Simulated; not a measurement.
# Pt, r2SCAN: a self-consistent calculation at fixed positions

Program: an electronic-structure code (development build), plane waves with its own PAW datasets. The cell matches entry 1101019 of the Crystallography Open Database, at 1.042 times its volume per atom.

## Input

Lengths are in Å, energies in eV and positions fractional. Keys for the starting density, mixing and convergence are left out.

```yaml
crystal:
  lattice:
    - [0.0, 1.98694, 1.98694]
    - [1.98694, 0.0, 1.98694]
    - [1.98694, 1.98694, 0.0]
  atoms:
    - { symbol: Pt, position: [0.0, 0.0, 0.0] }
kpoints:
  mp_grid: { grid: [8, 8, 8], shift: [0.0, 0.0, 0.0] }
magnetization:
  spin_polarized: false
scf:
  occupations: { method: fermi_dirac, width: 0.0146 }
  lower_state_search: "off"
hamiltonian:
  pseudopotentials: { kind: paw }
  xc: r2scan
basis:
  ecutwfc: 500
```

## Result

- Free energy: -12536.7560 eV per cell, -12536.7560 eV per atom (its zero depends on the PAW datasets)
- Energy extrapolated to zero smearing: -12536.7552 eV per cell
- Valence electrons: 18
- k-points at the start of the run: 29
- Spin: not polarised

Electrons near each atom are the smooth valence density's integral over a sphere (radii in Å: Pt 1.40). The spheres may overlap, only waves up to 11 Å⁻¹ are summed, and the values aren't ionic charges.

| Atom | Electrons |
|---|---|
| Pt 1 | 17.00 |

Long-wave Fourier components of the smooth valence density, as its integral over the cell times exp(-iG·r), in electrons:

| h k l | d, Å | Re | Im |
|---|---|---|---|
| 0 0 1 | 2.294 | 7.91 | 0.00 |
| 0 1 0 | 2.294 | 7.91 | 0.00 |
| 1 0 0 | 2.294 | 7.91 | 0.00 |
| 1 1 1 | 2.294 | 7.91 | 0.00 |
| 0 1 1 | 1.987 | 6.31 | 0.00 |
| 1 0 1 | 1.987 | 6.31 | 0.00 |
| 1 1 0 | 1.987 | 6.31 | 0.00 |
| 0 1 -1 | 1.405 | 2.74 | 0.00 |
| 1 0 -1 | 1.405 | 2.74 | 0.00 |
| 1 1 2 | 1.405 | 2.74 | 0.00 |
| 1 2 1 | 1.405 | 2.74 | 0.00 |
| 1 -1 0 | 1.405 | 2.74 | 0.00 |
| 2 1 1 | 1.405 | 2.74 | 0.00 |
| 0 1 2 | 1.198 | 1.47 | 0.00 |

This state isn't known to be the ground state.
